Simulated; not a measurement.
# I5GeCs2F, a composed functional: a self-consistent calculation at fixed positions

Program: an electronic-structure code (development build), plane waves with its own PAW datasets. The cell is a crystal's, with a point defect. It was generated, and needn't be a real material.

## Input

Lengths are in Å, energies in eV and positions fractional. Keys for the starting density, mixing and convergence are left out.

```yaml
crystal:
  lattice:
    - [0.036489, 5.644104, 5.588451]
    - [5.699709, -0.003711, 5.628651]
    - [5.648546, 5.63314, 0.047453]
  atoms:
    - { symbol: I, position: [0.788917, 0.243404, 0.246482] }
    - { symbol: Ge, position: [0.273244, 0.73786, 0.258995] }
    - { symbol: I, position: [0.253503, 0.777107, 0.718709] }
    - { symbol: I, position: [0.766274, 0.280059, 0.716259] }
    - { symbol: I, position: [0.27619, 0.243774, 0.729462] }
    - { symbol: I, position: [0.803197, 0.711177, 0.282283] }
    - { symbol: Cs, position: [0.232478, 0.277616, 0.218974] }
    - { symbol: Cs, position: [0.747787, 0.736631, 0.747866] }
    - { symbol: F, position: [0.013382, 0.071058, 0.9566] }
kpoints:
  mp_grid: { grid: [2, 2, 2], shift: [0, 0, 0] }
magnetization:
  spin_polarized: false
scf:
  occupations: { method: fermi_dirac }
hamiltonian:
  pseudopotentials: { kind: paw }
  xc:
    exchange: pbe
    correlation: pbe
    exx: { coeff: 0.404, omega: 0.128 }
basis:
  ecutwfc: 420
```

## Result

The hybrid ran on the mesh above. Its free energy and density were then corrected to a 3×3×3 mesh, by adding the change that a PBE run showed between the two meshes.

- Free energy: -54062.9627 eV per cell, -6006.9959 eV per atom (its zero depends on the PAW datasets)
- Valence electrons: 124
- k-points at the start of the run: 8
- Spin: not polarised

Electrons near each atom are the smooth valence density's integral over a sphere (radii in Å: I 1.40, Ge 1.40, Cs 1.40, F 0.96). The spheres may overlap, only waves up to 11 Å⁻¹ are summed, and the values aren't ionic charges.

| Atom | Electrons |
|---|---|
| I 1 | 14.99 |
| Ge 2 | 12.02 |
| I 3 | 15.06 |
| I 4 | 14.94 |
| I 5 | 14.92 |
| I 6 | 15.03 |
| Cs 7 | 6.70 |
| Cs 8 | 6.69 |
| F 9 | 6.64 |

Long-wave Fourier components of the smooth valence density, as its integral over the cell times exp(-iG·r), in electrons:

| h k l | d, Å | Re | Im |
|---|---|---|---|
| 0 1 0 | 6.534 | 0.67 | -5.82 |
| 1 1 1 | 6.528 | 7.63 | 0.79 |
| 1 0 0 | 6.472 | 12.9 | 1.10 |
| 0 0 1 | 6.455 | -3.79 | 4.19 |
| 0 1 1 | 5.655 | 20.0 | 0.35 |
| 1 0 1 | 5.641 | 23.5 | -8.57 |
| 1 1 0 | 5.584 | 18.6 | -11.0 |
| 1 2 1 | 4.005 | -12.8 | -3.20 |
| 1 -1 0 | 3.999 | -9.74 | -3.19 |
| 1 1 2 | 3.989 | -9.10 | -2.38 |
| 2 1 1 | 3.971 | -6.05 | 8.76 |
| 0 1 -1 | 3.966 | -7.97 | -10.4 |
| 1 0 -1 | 3.943 | -10.7 | 3.92 |
| 0 2 1 | 3.422 | -0.42 | -4.29 |

This state isn't known to be the ground state.
